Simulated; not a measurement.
# La2NiO4, r2SCAN: a self-consistent calculation at fixed positions

Program: an electronic-structure code (development build), plane waves with its own PAW datasets. The cell is strained, with displaced atoms. It was generated, and needn't be a real material.

## Input

Lengths are in Å, energies in eV and positions fractional. Keys for the starting density, mixing and convergence are left out.

```yaml
crystal:
  lattice:
    - [-0.030503, 3.907111, 0.027889]
    - [3.864522, -0.030503, 0.012682]
    - [1.896261, 1.892674, -6.273938]
  atoms:
    - { symbol: La, position: [0.366808, 0.371873, 0.271379] }
    - { symbol: La, position: [0.632121, 0.639184, 0.716993] }
    - { symbol: Ni, position: [0.99882, 0.006695, 0.994065] }
    - { symbol: O, position: [0.501559, 0.001851, 0.005223] }
    - { symbol: O, position: [0.007034, 0.515753, 0.994606] }
    - { symbol: O, position: [0.186819, 0.180391, 0.638875] }
    - { symbol: O, position: [0.824309, 0.820238, 0.357723] }
kpoints:
  mp_grid: { grid: [5, 5, 3], shift: [0.0, 0.5, 0.0] }
magnetization:
  spin_polarized: true
  magnetic_field: 95.2
scf:
  occupations: { method: fermi_dirac }
hamiltonian:
  pseudopotentials: { kind: paw }
  xc: r2scan
basis:
  ecutwfc: 500
```

## Result

- Free energy: -20659.0614 eV per cell, -2951.2945 eV per atom (its zero depends on the PAW datasets)
- Energy extrapolated to zero smearing: -20659.0538 eV per cell
- Valence electrons: 64
- k-points at the start of the run: 38
- Spin: collinear
- Total spin moment of the cell: about 2.0 μB

Electrons near each atom are the smooth valence density's integral over a sphere (radii in Å: La 1.40, Ni 1.38, O 0.95). The spheres may overlap, only waves up to 11 Å⁻¹ are summed, and the values aren't ionic charges. The spin moments are the program's own, from other spheres that don't overlap.

| Atom | Electrons | Spin moment, μB |
|---|---|---|
| La 1 | 8.20 | 0.00 |
| La 2 | 8.21 | 0.00 |
| Ni 3 | 18.13 | 1.57 |
| O 4 | 5.79 | 0.09 |
| O 5 | 5.79 | 0.09 |
| O 6 | 5.66 | 0.07 |
| O 7 | 5.67 | 0.06 |

Long-wave Fourier components of the smooth valence density, as its integral over the cell times exp(-iG·r), in electrons:

| h k l | d, Å | Re | Im |
|---|---|---|---|
| 0 0 1 | 6.294 | 18.0 | 0.44 |
| 1 0 0 | 3.746 | 11.6 | -0.25 |
| 1 0 1 | 3.716 | 12.4 | 0.45 |
| 0 1 0 | 3.701 | 11.7 | 0.07 |
| 0 1 1 | 3.687 | 12.3 | 0.05 |
| 0 0 2 | 3.147 | 13.2 | 0.41 |
| 1 0 -1 | 2.880 | 10.9 | -0.67 |
| 0 1 -1 | 2.852 | 10.8 | -0.70 |
| 1 0 2 | 2.839 | 10.9 | 2.13 |
| 0 1 2 | 2.833 | 10.9 | 0.30 |
| 1 -1 0 | 2.769 | 20.0 | 0.38 |
| 1 1 1 | 2.726 | 19.7 | 0.54 |
| 1 -1 -1 | 2.540 | -1.85 | 0.15 |
| 1 -1 1 | 2.530 | -1.83 | 0.88 |

This state isn't known to be the ground state.
